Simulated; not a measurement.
# Ni2C2O6, a composed functional: a self-consistent calculation at fixed positions

Program: an electronic-structure code (development build), plane waves with its own PAW datasets. The cell is a known structure type with other elements put in, at an estimated volume. It was generated, and needn't be a real material.

## Input

Lengths are in Å, energies in eV and positions fractional. Keys for the starting density, mixing and convergence are left out.

```yaml
crystal:
  lattice:
    - [4.34002159, 0.0, 0.0]
    - [-2.1700113, 3.75856992, 0.0]
    - [0.0, -2.50570993, 4.17090897]
  atoms:
    - { symbol: Ni, position: [0.0, 0.0, 0.0] }
    - { symbol: Ni, position: [0.5, 0.0, 0.5] }
    - { symbol: C, position: [0.25, 0.5, 0.75] }
    - { symbol: C, position: [0.75, 0.5, 0.25] }
    - { symbol: O, position: [0.5387, 0.5, 0.75] }
    - { symbol: O, position: [0.25, 0.7887, 0.75] }
    - { symbol: O, position: [0.9613, 0.2113, 0.75] }
    - { symbol: O, position: [0.4613, 0.5, 0.25] }
    - { symbol: O, position: [0.75, 0.2113, 0.25] }
    - { symbol: O, position: [0.0387, 0.7887, 0.25] }
kpoints:
  mp_grid: { grid: [5, 6, 4], shift: [0.0, 0.0, 0.0] }
magnetization:
  spin_polarized: false
scf:
  occupations: { method: fermi_dirac, width: 0.0556 }
  lower_state_search: "off"
hamiltonian:
  pseudopotentials: { kind: paw }
  xc: { exchange: { pbe: 0.78, rpw86: 0.22 }, correlation: pbe }
basis:
  ecutwfc: 420
```

## Result

- Free energy: -15597.6322 eV per cell, -1559.7632 eV per atom (its zero depends on the PAW datasets)
- Energy extrapolated to zero smearing: -15597.5906 eV per cell
- Valence electrons: 80
- k-points at the start of the run: 62
- Spin: not polarised

Electrons near each atom are the smooth valence density's integral over a sphere (radii in Å: Ni 1.38, C 1.06, O 0.95). The spheres may overlap, only waves up to 11 Å⁻¹ are summed, and the values aren't ionic charges.

| Atom | Electrons |
|---|---|
| Ni 1 | 19.30 |
| Ni 2 | 19.30 |
| C 3 | 6.42 |
| C 4 | 6.42 |
| O 5 | 6.15 |
| O 6 | 6.15 |
| O 7 | 6.15 |
| O 8 | 6.15 |
| O 9 | 6.15 |
| O 10 | 6.15 |

Long-wave Fourier components of the smooth valence density, as its integral over the cell times exp(-iG·r), in electrons:

| h k l | d, Å | Re | Im |
|---|---|---|---|
| 1 0 -1 | 3.222 | 18.8 | 0.00 |
| 1 -1 1 | 3.222 | 18.8 | 0.00 |
| 0 1 0 | 3.222 | 18.8 | 0.00 |
| 0 1 -2 | 2.404 | 31.0 | 0.00 |
| 1 0 1 | 2.404 | 31.0 | 0.00 |
| 1 -1 -1 | 2.404 | 31.0 | 0.00 |
| 1 1 -1 | 2.170 | 15.8 | 0.00 |
| 1 -2 1 | 2.170 | 15.8 | 0.00 |
| 2 -1 0 | 2.170 | 15.8 | 0.00 |
| 0 0 2 | 2.086 | -0.10 | 0.00 |
| 1 1 -2 | 1.925 | -14.0 | 0.00 |
| 1 -2 2 | 1.925 | 14.0 | 0.00 |
| 2 -1 1 | 1.925 | -14.0 | 0.00 |
| 2 -1 -1 | 1.925 | 14.0 | 0.00 |

This state isn't known to be the ground state.
